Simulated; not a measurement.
# S8Na6, PBE: a self-consistent calculation at fixed positions

Program: an electronic-structure code (development build), plane waves with its own PAW datasets. The cell is a known structure type with other elements put in, then strained and with its atoms displaced. It was generated, and needn't be a real material.

## Input

Lengths are in Å, energies in eV and positions fractional. Keys for the starting density, mixing and convergence are left out.

```yaml
crystal:
  lattice:
    - [-4.327462, 4.267356, 4.664214]
    - [3.995071, -3.92447, 3.988937]
    - [4.379211, 3.976218, -4.321328]
  atoms:
    - { symbol: S, position: [0.145788, 0.166687, 0.176177] }
    - { symbol: S, position: [0.842635, 0.487287, 0.995867] }
    - { symbol: S, position: [0.480817, 0.001457, 0.312054] }
    - { symbol: S, position: [0.018284, 0.863487, 0.520727] }
    - { symbol: S, position: [0.355246, 0.485692, 0.993273] }
    - { symbol: S, position: [0.662256, 0.652603, 0.642828] }
    - { symbol: S, position: [0.984917, 0.308789, 0.483732] }
    - { symbol: S, position: [0.482309, 0.991033, 0.821058] }
    - { symbol: Na, position: [0.252954, 0.625573, 0.365134] }
    - { symbol: Na, position: [0.370305, 0.248448, 0.629398] }
    - { symbol: Na, position: [0.74552, 0.863648, 0.123424] }
    - { symbol: Na, position: [0.116709, 0.7649, 0.877185] }
    - { symbol: Na, position: [0.627286, 0.367035, 0.264147] }
    - { symbol: Na, position: [0.868109, 0.151456, 0.757609] }
kpoints:
  mp_grid: { grid: [3, 3, 3], shift: [0.0, 0.0, 0.5] }
magnetization:
  spin_polarized: false
scf:
  occupations: { method: fermi_dirac }
  lower_state_search: "off"
hamiltonian:
  pseudopotentials: { kind: paw }
  xc: pbe
basis:
  ecutwfc: 420
```

## Result

- Free energy: -16136.7157 eV per cell, -1152.6225 eV per atom (its zero depends on the PAW datasets)
- Energy extrapolated to zero smearing: -16136.4300 eV per cell
- Valence electrons: 102
- k-points at the start of the run: 14
- Spin: not polarised

Electrons near each atom are the smooth valence density's integral over a sphere (radii in Å: S 1.32, Na 1.40). The spheres may overlap, only waves up to 11 Å⁻¹ are summed, and the values aren't ionic charges.

| Atom | Electrons |
|---|---|
| S 1 | 4.98 |
| S 2 | 5.02 |
| S 3 | 5.01 |
| S 4 | 4.98 |
| S 5 | 5.00 |
| S 6 | 4.99 |
| S 7 | 4.99 |
| S 8 | 4.98 |
| Na 9 | 8.31 |
| Na 10 | 8.36 |
| Na 11 | 8.31 |
| Na 12 | 8.31 |
| Na 13 | 8.36 |
| Na 14 | 8.34 |

Long-wave Fourier components of the smooth valence density, as its integral over the cell times exp(-iG·r), in electrons:

| h k l | d, Å | Re | Im |
|---|---|---|---|
| 1 0 -1 | 6.247 | 0.69 | 0.01 |
| 1 0 0 | 6.206 | -0.02 | -0.27 |
| 0 0 1 | 5.911 | -0.18 | -0.38 |
| 1 -1 0 | 5.811 | 0.03 | -1.51 |
| 0 1 0 | 5.773 | 0.73 | -2.44 |
| 0 1 -1 | 5.718 | -0.67 | 0.89 |
| 1 1 -1 | 4.306 | -1.94 | 0.99 |
| 1 -1 -1 | 4.177 | -2.50 | 0.34 |
| 1 -1 1 | 4.111 | 1.20 | 0.31 |
| 2 0 -1 | 3.662 | 7.44 | -12.2 |
| 2 -1 -1 | 3.538 | -9.95 | 15.1 |
| 2 -1 0 | 3.510 | -5.79 | 11.8 |
| 1 1 0 | 3.485 | 6.48 | 10.4 |
| 1 0 -2 | 3.481 | -3.33 | -12.3 |

This state isn't known to be the ground state.
